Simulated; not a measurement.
# As4O6K, PBE: a self-consistent calculation at fixed positions

Program: an electronic-structure code (development build), plane waves with its own PAW datasets. The cell is a crystal's, with a point defect. It was generated, and needn't be a real material.

## Input

Lengths are in Å, energies in eV and positions fractional. Keys for the starting density, mixing and convergence are left out.

```yaml
crystal:
  lattice:
    - [2.614203, 4.607479, 0.0387]
    - [-2.646599, 4.626182, -0.155928]
    - [0.338181, -0.117601, 9.240158]
  atoms:
    - { symbol: As, position: [0.323536, 0.334748, 0.20743] }
    - { symbol: As, position: [0.677302, 0.658279, 0.218336] }
    - { symbol: As, position: [0.33814, 0.328114, 0.773201] }
    - { symbol: As, position: [0.6703, 0.65975, 0.783335] }
    - { symbol: O, position: [0.510334, 0.502197, 0.31789] }
    - { symbol: O, position: [0.527881, 0.98109, 0.319517] }
    - { symbol: O, position: [0.012833, 0.487539, 0.327458] }
    - { symbol: O, position: [0.001355, 0.481019, 0.680757] }
    - { symbol: O, position: [0.4926, 0.00944, 0.675559] }
    - { symbol: O, position: [0.494775, 0.521909, 0.673863] }
    - { symbol: K, position: [0.98237, 0.008089, 0.495867] }
kpoints:
  mp_grid: { grid: [4, 4, 2], shift: [0.0, 0.5, 0.5] }
magnetization:
  spin_polarized: false
scf:
  occupations: { method: fermi_dirac, width: 0.0459 }
hamiltonian:
  pseudopotentials: { kind: paw }
  xc: pbe
total_charge: -2
basis:
  ecutwfc: 420
```

## Result

- Free energy: -24350.3235 eV per cell, -2213.6658 eV per atom (its zero depends on the PAW datasets)
- Energy extrapolated to zero smearing: -24350.2979 eV per cell
- Valence electrons: 107
- k-points at the start of the run: 16
- Spin: not polarised

Electrons near each atom are the smooth valence density's integral over a sphere (radii in Å: As 1.40, O 0.95, K 1.40). The spheres may overlap, only waves up to 11 Å⁻¹ are summed, and the values aren't ionic charges.

| Atom | Electrons |
|---|---|
| As 1 | 14.78 |
| As 2 | 15.45 |
| As 3 | 15.48 |
| As 4 | 15.23 |
| O 5 | 5.79 |
| O 6 | 5.83 |
| O 7 | 5.82 |
| O 8 | 5.88 |
| O 9 | 5.88 |
| O 10 | 5.82 |
| K 11 | 7.82 |

Long-wave Fourier components of the smooth valence density, as its integral over the cell times exp(-iG·r), in electrons:

| h k l | d, Å | Re | Im |
|---|---|---|---|
| 0 0 1 | 9.219 | -11.9 | -0.01 |
| 1 1 0 | 4.616 | -29.0 | -1.19 |
| 0 0 2 | 4.610 | -57.0 | -2.29 |
| 0 1 0 | 4.575 | -29.1 | -1.02 |
| 1 0 0 | 4.553 | -27.0 | 1.47 |
| 0 1 -1 | 4.229 | -7.83 | -0.12 |
| 1 1 -1 | 4.169 | -7.15 | -0.33 |
| 1 0 1 | 4.168 | -5.23 | -2.26 |
| 1 1 1 | 4.087 | -6.04 | 0.47 |
| 1 0 -1 | 4.001 | -7.25 | 0.57 |
| 0 1 1 | 3.979 | -5.63 | 0.33 |
| 0 1 -2 | 3.379 | 33.4 | -1.16 |
| 1 0 2 | 3.325 | 26.2 | 1.46 |
| 1 1 -2 | 3.303 | 29.2 | 0.06 |

This state isn't known to be the ground state.
